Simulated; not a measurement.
# F8Li4Cs4, a composed functional: a self-consistent calculation at fixed positions

Program: an electronic-structure code (development build), plane waves with its own PAW datasets. The cell is a known structure type with other elements put in, at an estimated volume, with no exact symmetry. It was generated, and needn't be a real material.

## Input

Lengths are in Å, energies in eV and positions fractional. Keys for the starting density, mixing and convergence are left out.

```yaml
crystal:
  lattice:
    - [5.97008532, -0.22140454, -0.08340528]
    - [3.19944762, -5.63217615, -0.18503753]
    - [0.22838042, -0.20569647, -7.94311134]
  atoms:
    - { symbol: F, position: [0.656607, 0.679266, 0.745543] }
    - { symbol: F, position: [0.347398, 0.330604, 0.244709] }
    - { symbol: Li, position: [0.453756, 0.585714, 0.641126] }
    - { symbol: Li, position: [0.961814, 0.580315, 0.861277] }
    - { symbol: Li, position: [0.538874, 0.41437, 0.362917] }
    - { symbol: Li, position: [0.03642, 0.429744, 0.139026] }
    - { symbol: Cs, position: [0.660226, 0.182565, 0.922843] }
    - { symbol: Cs, position: [0.168093, 0.176411, 0.571544] }
    - { symbol: Cs, position: [0.346673, 0.819837, 0.068857] }
    - { symbol: Cs, position: [0.847106, 0.819801, 0.419904] }
    - { symbol: F, position: [0.157696, 0.70238, 0.749155] }
    - { symbol: F, position: [0.845302, 0.306528, 0.246997] }
    - { symbol: F, position: [0.591619, 0.297243, 0.575476] }
    - { symbol: F, position: [0.114937, 0.290644, 0.925053] }
    - { symbol: F, position: [0.407063, 0.703321, 0.4211] }
    - { symbol: F, position: [0.892085, 0.699705, 0.076371] }
kpoints:
  mp_grid: { grid: [4, 3, 3], shift: [0.0, 0.0, 0.0] }
magnetization:
  spin_polarized: false
scf:
  occupations: { method: gaussian, width: 0.0128 }
  lower_state_search: "off"
hamiltonian:
  pseudopotentials: { kind: paw }
  xc: { exchange: rpw86, correlation: vwn5 }
basis:
  ecutwfc: 420
```

## Result

- Free energy: -30614.1056 eV per cell, -1913.3816 eV per atom (its zero depends on the PAW datasets)
- Energy extrapolated to zero smearing: -30614.1056 eV per cell
- Valence electrons: 104
- k-points at the start of the run: 19
- Spin: not polarised

Electrons near each atom are the smooth valence density's integral over a sphere (radii in Å: F 0.96, Li 1.40, Cs 1.40). The spheres may overlap, only waves up to 11 Å⁻¹ are summed, and the values aren't ionic charges.

| Atom | Electrons |
|---|---|
| F 1 | 6.73 |
| F 2 | 6.73 |
| Li 3 | 5.16 |
| Li 4 | 4.89 |
| Li 5 | 5.19 |
| Li 6 | 5.55 |
| Cs 7 | 6.72 |
| Cs 8 | 6.71 |
| Cs 9 | 6.72 |
| Cs 10 | 6.72 |
| F 11 | 6.74 |
| F 12 | 6.73 |
| F 13 | 6.77 |
| F 14 | 6.77 |
| F 15 | 6.77 |
| F 16 | 6.80 |

Long-wave Fourier components of the smooth valence density, as its integral over the cell times exp(-iG·r), in electrons:

| h k l | d, Å | Re | Im |
|---|---|---|---|
| 0 0 1 | 7.932 | 0.32 | -0.17 |
| 0 1 0 | 5.505 | -15.9 | 0.36 |
| 1 1 0 | 5.406 | 0.86 | 0.16 |
| 1 0 0 | 5.081 | -1.27 | -0.48 |
| 0 1 1 | 4.631 | -7.11 | 0.65 |
| 1 1 1 | 4.599 | -13.1 | -0.10 |
| 0 1 -1 | 4.420 | 6.91 | -1.27 |
| 1 1 -1 | 4.346 | -14.8 | -0.40 |
| 1 0 1 | 4.300 | 14.8 | -0.38 |
| 1 0 -1 | 4.257 | 13.1 | 0.39 |
| 0 0 2 | 3.966 | -1.19 | -0.39 |
| 0 1 2 | 3.296 | 9.97 | 0.16 |
| 1 1 2 | 3.294 | -2.36 | 0.30 |
| 1 2 0 | 3.232 | 1.97 | -0.58 |

This state isn't known to be the ground state.
